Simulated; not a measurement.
# GaNb4S8, a composed functional: a self-consistent calculation at fixed positions

Program: an electronic-structure code (development build), plane waves with its own PAW datasets. The cell is strained, with displaced atoms. It was generated, and needn't be a real material.

## Input

Lengths are in Å, energies in eV and positions fractional. Keys for the starting density, mixing and convergence are left out.

```yaml
crystal:
  lattice:
    - [0.047501, 5.014524, 5.012818]
    - [5.070623, -0.014741, 5.07506]
    - [5.027517, 5.033661, 0.028364]
  atoms:
    - { symbol: Ga, position: [0.026043, 0.013896, 0.964588] }
    - { symbol: Nb, position: [0.57282, 0.655229, 0.607556] }
    - { symbol: Nb, position: [0.174413, 0.595606, 0.591095] }
    - { symbol: Nb, position: [0.599277, 0.626954, 0.191063] }
    - { symbol: Nb, position: [0.584287, 0.202586, 0.583035] }
    - { symbol: S, position: [0.391671, 0.341515, 0.357952] }
    - { symbol: S, position: [0.823452, 0.369189, 0.425358] }
    - { symbol: S, position: [0.416846, 0.375684, 0.88358] }
    - { symbol: S, position: [0.345032, 0.903865, 0.382542] }
    - { symbol: S, position: [0.896493, 0.869396, 0.85706] }
    - { symbol: S, position: [0.370656, 0.8955, 0.899797] }
    - { symbol: S, position: [0.870204, 0.91248, 0.350923] }
    - { symbol: S, position: [0.839465, 0.352826, 0.908095] }
kpoints:
  mp_grid: { grid: [3, 3, 3], shift: [0.0, 0.0, 0.5] }
magnetization:
  spin_polarized: false
scf:
  occupations: { method: fermi_dirac, width: 0.0995 }
  lower_state_search: "off"
hamiltonian:
  pseudopotentials: { kind: paw }
  xc: { exchange: { rpbe: 0.58, slater: 0.42 }, correlation: lyp }
basis:
  ecutwfc: 420
```

## Result

- Free energy: -28781.0384 eV per cell, -2213.9260 eV per atom (its zero depends on the PAW datasets)
- Energy extrapolated to zero smearing: -28780.9428 eV per cell
- Valence electrons: 113
- k-points at the start of the run: 14
- Spin: not polarised

Electrons near each atom are the smooth valence density's integral over a sphere (radii in Å: Ga 1.40, Nb 1.40, S 1.32). The spheres may overlap, only waves up to 11 Å⁻¹ are summed, and the values aren't ionic charges.

| Atom | Electrons |
|---|---|
| Ga 1 | 13.04 |
| Nb 2 | 11.55 |
| Nb 3 | 11.28 |
| Nb 4 | 11.50 |
| Nb 5 | 11.96 |
| S 6 | 5.64 |
| S 7 | 5.91 |
| S 8 | 5.47 |
| S 9 | 5.59 |
| S 10 | 5.39 |
| S 11 | 5.64 |
| S 12 | 5.42 |
| S 13 | 5.53 |

Long-wave Fourier components of the smooth valence density, as the integral over the cell of the density times exp(-iG·r), in electrons:

| h k l | d, Å | Re | Im |
|---|---|---|---|
| 0 1 0 | 5.853 | -4.73 | 8.06 |
| 1 1 1 | 5.830 | -5.38 | -11.0 |
| 0 0 1 | 5.786 | -10.6 | 9.55 |
| 1 0 0 | 5.757 | -13.2 | 6.72 |
| 1 0 1 | 5.031 | 22.2 | 2.94 |
| 1 1 0 | 5.029 | 22.1 | -2.51 |
| 0 1 1 | 5.025 | 19.0 | 0.68 |
| 1 2 1 | 3.587 | 9.79 | -3.00 |
| 0 1 -1 | 3.569 | 12.0 | -1.51 |
| 1 1 2 | 3.557 | 11.3 | 5.59 |
| 1 -1 0 | 3.554 | 11.6 | -1.53 |
| 2 1 1 | 3.545 | 10.2 | -3.55 |
| 1 0 -1 | 3.523 | 11.6 | -3.27 |
| 1 2 0 | 3.053 | 18.9 | 0.75 |

This state isn't known to be the ground state.
